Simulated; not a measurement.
# Au3RbSe2, r2SCAN: a self-consistent calculation at fixed positions

Program: an electronic-structure code (development build), plane waves with its own PAW datasets. The cell is disordered. It was generated, and needn't be a real material.

## Input

Lengths are in Å, energies in eV and positions fractional. Keys for the starting density, mixing and convergence are left out.

```yaml
crystal:
  lattice:
    - [5.06195, -0.640219, 1.167284]
    - [-1.186353, 6.448959, -0.249235]
    - [-0.14947, -0.216137, 5.759546]
  atoms:
    - { symbol: Au, position: [0.913345, 0.01135, 0.914626] }
    - { symbol: Au, position: [0.507958, 0.897189, 0.37677] }
    - { symbol: Au, position: [0.186539, 0.212983, 0.443921] }
    - { symbol: Rb, position: [0.284961, 0.60822, 0.891102] }
    - { symbol: Se, position: [0.762863, 0.331138, 0.289941] }
    - { symbol: Se, position: [0.908131, 0.720633, 0.515377] }
kpoints:
  mp_grid: { grid: [4, 3, 3], shift: [0.0, 0.0, 0.0] }
magnetization:
  spin_polarized: false
scf:
  occupations: { method: tetrahedron }
  lower_state_search: "off"
hamiltonian:
  pseudopotentials: { kind: paw }
  xc: r2scan
basis:
  ecutwfc: 500
```

## Result

- Free energy: -53724.2746 eV per cell, -8954.0458 eV per atom (its zero depends on the PAW datasets)
- Valence electrons: 98
- k-points at the start of the run: 19
- Spin: not polarised

Electrons near each atom are the smooth valence density's integral over a sphere (radii in Å: Au 1.40, Rb 1.40, Se 1.40). The spheres may overlap, only waves up to 11 Å⁻¹ are summed, and the values aren't ionic charges.

| Atom | Electrons |
|---|---|
| Au 1 | 17.65 |
| Au 2 | 17.64 |
| Au 3 | 17.62 |
| Rb 4 | 7.45 |
| Se 5 | 14.80 |
| Se 6 | 14.78 |

Long-wave Fourier components of the smooth valence density, as the integral over the cell of the density times exp(-iG·r), in electrons:

| h k l | d, Å | Re | Im |
|---|---|---|---|
| 0 1 0 | 6.252 | 18.9 | -1.34 |
| 0 0 1 | 5.646 | -25.3 | -16.7 |
| 1 0 0 | 4.896 | 15.0 | 9.25 |
| 1 -1 0 | 4.567 | 6.06 | 8.77 |
| 0 1 -1 | 4.210 | 14.1 | -1.97 |
| 0 1 1 | 4.171 | -11.0 | 0.33 |
| 1 0 1 | 4.106 | 11.1 | 18.0 |
| 1 -1 1 | 3.922 | -3.29 | 33.6 |
| 1 1 0 | 3.397 | -4.26 | -4.07 |
| 1 0 -1 | 3.393 | -3.12 | -8.63 |
| 1 -1 -1 | 3.268 | 4.26 | -3.52 |
| 0 2 0 | 3.126 | -10.8 | 5.71 |
| 1 1 1 | 3.089 | 14.9 | 20.1 |
| 1 -2 0 | 3.081 | 9.42 | 20.7 |

This state isn't known to be the ground state.
